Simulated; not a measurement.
# LaH2C2O2, PBE0: a self-consistent calculation at fixed positions

Program: an electronic-structure code (development build), plane waves with its own PAW datasets. The system is an isolated atom, molecule or cluster in a periodic box.

## Input

Lengths are in Å, energies in eV and positions fractional. Keys for the starting density, mixing and convergence are left out.

```yaml
crystal:
  lattice:
    - [12.399311, 0.0, 0.0]
    - [0.0, 11.235009, 0.0]
    - [0.0, 0.0, 12.348362]
  atoms:
    - { symbol: La, position: [0.575162228, 0.485415064, 0.420448187] }
    - { symbol: H, position: [0.697845925, 0.615447757, 0.366017417] }
    - { symbol: H, position: [0.545704625, 0.349356375, 0.303400751] }
    - { symbol: C, position: [0.380907092, 0.610503728, 0.467981254] }
    - { symbol: O, position: [0.302154075, 0.666533225, 0.476536334] }
    - { symbol: C, position: [0.653501506, 0.385043095, 0.609770114] }
    - { symbol: O, position: [0.693821645, 0.333466775, 0.696599249] }
kpoints:
  mp_grid: { grid: [1, 1, 1], shift: [0, 0, 0] }
magnetization:
  spin_polarized: true
scf:
  occupations: { method: gaussian, width: 0.1865 }
hamiltonian:
  pseudopotentials: { kind: paw }
  xc: pbe0
basis:
  ecutwfc: 420
```

## Result

- Free energy: -7915.4935 eV per cell, -1130.7848 eV per atom (its zero depends on the PAW datasets)
- Energy extrapolated to zero smearing: -7915.4935 eV per cell
- Valence electrons: 33
- k-points at the start of the run: 1
- Spin: collinear
- Total spin moment of the cell: about 1.0 μB

Electrons near each atom are the smooth valence density's integral over a sphere (radii in Å: La 1.40, H 0.66, C 1.06, O 0.95). The spheres may overlap, only waves up to 11 Å⁻¹ are summed, and the values aren't ionic charges. The spin moments are the program's own, from other spheres that don't overlap.

| Atom | Electrons | Spin moment, μB |
|---|---|---|
| La 1 | 8.11 | 0.04 |
| H 2 | 0.63 | 0.00 |
| H 3 | 0.65 | 0.00 |
| C 4 | 4.58 | 0.02 |
| O 5 | 5.93 | 0.03 |
| C 6 | 3.93 | 0.09 |
| O 7 | 5.69 | 0.09 |

Long-wave Fourier components of the smooth valence density, as its integral over the cell times exp(-iG·r), in electrons:

| h k l | d, Å | Re | Im |
|---|---|---|---|
| 1 0 0 | 12.399 | -19.1 | 6.62 |
| 0 0 1 | 12.348 | -24.2 | -0.18 |
| 0 1 0 | 11.235 | -22.8 | -1.29 |
| 1 0 1 | 8.750 | 9.16 | 1.92 |
| 1 0 -1 | 8.750 | 19.7 | -3.57 |
| 1 1 0 | 8.326 | 27.3 | -4.19 |
| 1 -1 0 | 8.326 | 1.53 | -6.83 |
| 0 1 1 | 8.310 | 24.1 | -1.22 |
| 0 1 -1 | 8.310 | 10.5 | -5.16 |
| 1 1 1 | 6.903 | -20.2 | 4.81 |
| 1 1 -1 | 6.903 | -20.3 | 1.04 |
| 1 -1 1 | 6.903 | 1.69 | -6.49 |
| 1 -1 -1 | 6.903 | -6.35 | 9.06 |
| 2 0 0 | 6.200 | -4.86 | -7.97 |

This state isn't known to be the ground state.
